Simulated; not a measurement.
# Br2Li2O4H8, PBE: a self-consistent calculation at fixed positions

Program: an electronic-structure code (development build), plane waves with its own PAW datasets. The cell is strained, with displaced atoms. It was generated, and needn't be a real material.

## Input

Lengths are in Å, energies in eV and positions fractional. Keys for the starting density, mixing and convergence are left out.

```yaml
crystal:
  lattice:
    - [5.189668, 0.12487, -0.075062]
    - [2.728064, 5.737484, 0.049183]
    - [0.850963, 2.752078, 5.569026]
  atoms:
    - { symbol: Br, position: [0.259521, 0.117784, 0.235553] }
    - { symbol: Br, position: [0.742901, 0.881523, 0.764699] }
    - { symbol: Li, position: [0.304581, 0.376767, 0.481226] }
    - { symbol: Li, position: [0.685665, 0.631794, 0.514391] }
    - { symbol: O, position: [0.990048, 0.714299, 0.299827] }
    - { symbol: O, position: [0.013524, 0.281049, 0.701429] }
    - { symbol: O, position: [0.619876, 0.475096, 0.29103] }
    - { symbol: O, position: [0.397678, 0.509905, 0.713909] }
    - { symbol: H, position: [0.979579, 0.859883, 0.311127] }
    - { symbol: H, position: [0.016586, 0.14292, 0.686169] }
    - { symbol: H, position: [0.812924, 0.363941, 0.30536] }
    - { symbol: H, position: [0.18812, 0.625887, 0.69821] }
    - { symbol: H, position: [0.583736, 0.622528, 0.139674] }
    - { symbol: H, position: [0.415215, 0.379249, 0.857457] }
    - { symbol: H, position: [0.972414, 0.773536, 0.129401] }
    - { symbol: H, position: [0.029344, 0.22529, 0.874396] }
kpoints:
  mp_grid: { grid: [4, 4, 3], shift: [0.0, 0.0, 0.5] }
magnetization:
  spin_polarized: false
scf:
  occupations: { method: fermi_dirac }
  lower_state_search: "off"
hamiltonian:
  pseudopotentials: { kind: paw }
  xc: pbe
basis:
  ecutwfc: 420
```

## Result

- Free energy: -8380.2488 eV per cell, -523.7656 eV per atom (its zero depends on the PAW datasets)
- Energy extrapolated to zero smearing: -8380.2488 eV per cell
- Valence electrons: 52
- k-points at the start of the run: 26
- Spin: not polarised

Electrons near each atom are the smooth valence density's integral over a sphere (radii in Å: Br 1.40, Li 1.40, O 0.95, H 0.66). The spheres may overlap, only waves up to 11 Å⁻¹ are summed, and the values aren't ionic charges.

| Atom | Electrons |
|---|---|
| Br 1 | 6.14 |
| Br 2 | 6.13 |
| Li 3 | 3.35 |
| Li 4 | 3.26 |
| O 5 | 6.08 |
| O 6 | 6.08 |
| O 7 | 6.10 |
| O 8 | 6.10 |
| H 9 | 1.13 |
| H 10 | 1.19 |
| H 11 | 1.21 |
| H 12 | 1.01 |
| H 13 | 1.13 |
| H 14 | 1.32 |
| H 15 | 1.08 |
| H 16 | 1.03 |

Long-wave Fourier components of the smooth valence density, as its integral over the cell times exp(-iG·r), in electrons:

| h k l | d, Å | Re | Im |
|---|---|---|---|
| 0 0 1 | 5.537 | -9.02 | 0.00 |
| 0 1 0 | 5.053 | -9.78 | -0.49 |
| 0 1 1 | 5.042 | 10.3 | 0.09 |
| 1 0 0 | 4.614 | 2.27 | 0.29 |
| 1 1 0 | 4.557 | -1.25 | -0.04 |
| 1 1 1 | 4.236 | -2.49 | 0.23 |
| 1 0 -1 | 3.721 | -0.61 | 0.18 |
| 1 0 1 | 3.391 | 0.84 | -0.45 |
| 1 2 1 | 3.119 | 1.92 | 0.20 |
| 0 1 -1 | 3.098 | 0.94 | 0.01 |
| 0 1 2 | 3.090 | -0.54 | 0.10 |
| 1 1 -1 | 3.074 | 0.41 | -0.05 |
| 1 -1 -1 | 2.925 | 16.9 | -0.82 |
| 1 -1 0 | 2.838 | 12.6 | -0.41 |

This state isn't known to be the ground state.
